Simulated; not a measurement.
# Sr2Ag3Y2O4, r2SCAN: a self-consistent calculation at fixed positions

Program: an electronic-structure code (development build), plane waves with its own PAW datasets. The cell is a known structure type with other elements put in, then strained and with its atoms displaced. It was generated, and needn't be a real material.

## Input

Lengths are in Å, energies in eV and positions fractional. Keys for the starting density, mixing and convergence are left out.

```yaml
crystal:
  lattice:
    - [-0.077597, 5.654579, -0.002785]
    - [5.562337, -0.077597, -0.037077]
    - [2.785105, 2.791701, -6.16304]
  atoms:
    - { symbol: Sr, position: [0.361931, 0.352869, 0.270822] }
    - { symbol: Sr, position: [0.61804, 0.634971, 0.742578] }
    - { symbol: Ag, position: [0.50349, 0.994341, 0.999993] }
    - { symbol: Ag, position: [0.99833, 0.513591, 0.995477] }
    - { symbol: Ag, position: [0.016764, 0.028207, 0.986898] }
    - { symbol: "Y", position: [0.749826, 0.257331, 0.485931] }
    - { symbol: "Y", position: [0.25555, 0.752432, 0.507264] }
    - { symbol: O, position: [0.24936, 0.25146, 0.013167] }
    - { symbol: O, position: [0.249203, 0.751933, 0.000747] }
    - { symbol: O, position: [0.748804, 0.770568, 0.994863] }
    - { symbol: O, position: [0.758208, 0.266578, 0.991001] }
kpoints:
  mp_grid: { grid: [4, 4, 3], shift: [0.5, 0.0, 0.5] }
magnetization:
  spin_polarized: false
scf:
  occupations: { method: fermi_dirac, width: 0.0818 }
  lower_state_search: "off"
hamiltonian:
  pseudopotentials: { kind: paw }
  xc: r2scan
basis:
  ecutwfc: 500
```

## Result

- Free energy: -39903.4418 eV per cell, -3627.5856 eV per atom (its zero depends on the PAW datasets)
- Energy extrapolated to zero smearing: -39903.3456 eV per cell
- Valence electrons: 123
- k-points at the start of the run: 24
- Spin: not polarised

Electrons near each atom are the smooth valence density's integral over a sphere (radii in Å: Sr 1.40, Ag 1.40, Y 1.40, O 0.95). The spheres may overlap, only waves up to 11 Å⁻¹ are summed, and the values aren't ionic charges.

| Atom | Electrons |
|---|---|
| Sr 1 | 8.26 |
| Sr 2 | 8.26 |
| Ag 3 | 18.96 |
| Ag 4 | 18.94 |
| Ag 5 | 18.80 |
| Y 6 | 8.92 |
| Y 7 | 8.93 |
| O 8 | 5.81 |
| O 9 | 5.82 |
| O 10 | 5.80 |
| O 11 | 5.80 |

Long-wave Fourier components of the smooth valence density, as its integral over the cell times exp(-iG·r), in electrons:

| h k l | d, Å | Re | Im |
|---|---|---|---|
| 0 0 1 | 6.143 | 54.4 | 1.58 |
| 1 0 1 | 5.138 | 7.46 | 0.43 |
| 1 0 0 | 5.133 | 6.11 | -1.84 |
| 0 1 1 | 5.092 | 4.83 | 0.00 |
| 0 1 0 | 5.040 | 6.83 | -1.25 |
| 1 -1 0 | 4.020 | -16.0 | 1.01 |
| 1 1 1 | 3.910 | -16.0 | -1.04 |
| 1 -1 -1 | 3.378 | -1.88 | 0.48 |
| 1 -1 1 | 3.350 | -3.77 | 1.52 |
| 0 1 2 | 3.319 | 22.1 | 0.39 |
| 1 0 2 | 3.318 | 18.3 | 1.82 |
| 1 1 2 | 3.314 | -2.60 | -0.77 |
| 1 0 -1 | 3.314 | 21.5 | -1.60 |
| 1 1 0 | 3.283 | -3.66 | -3.71 |

This state isn't known to be the ground state.
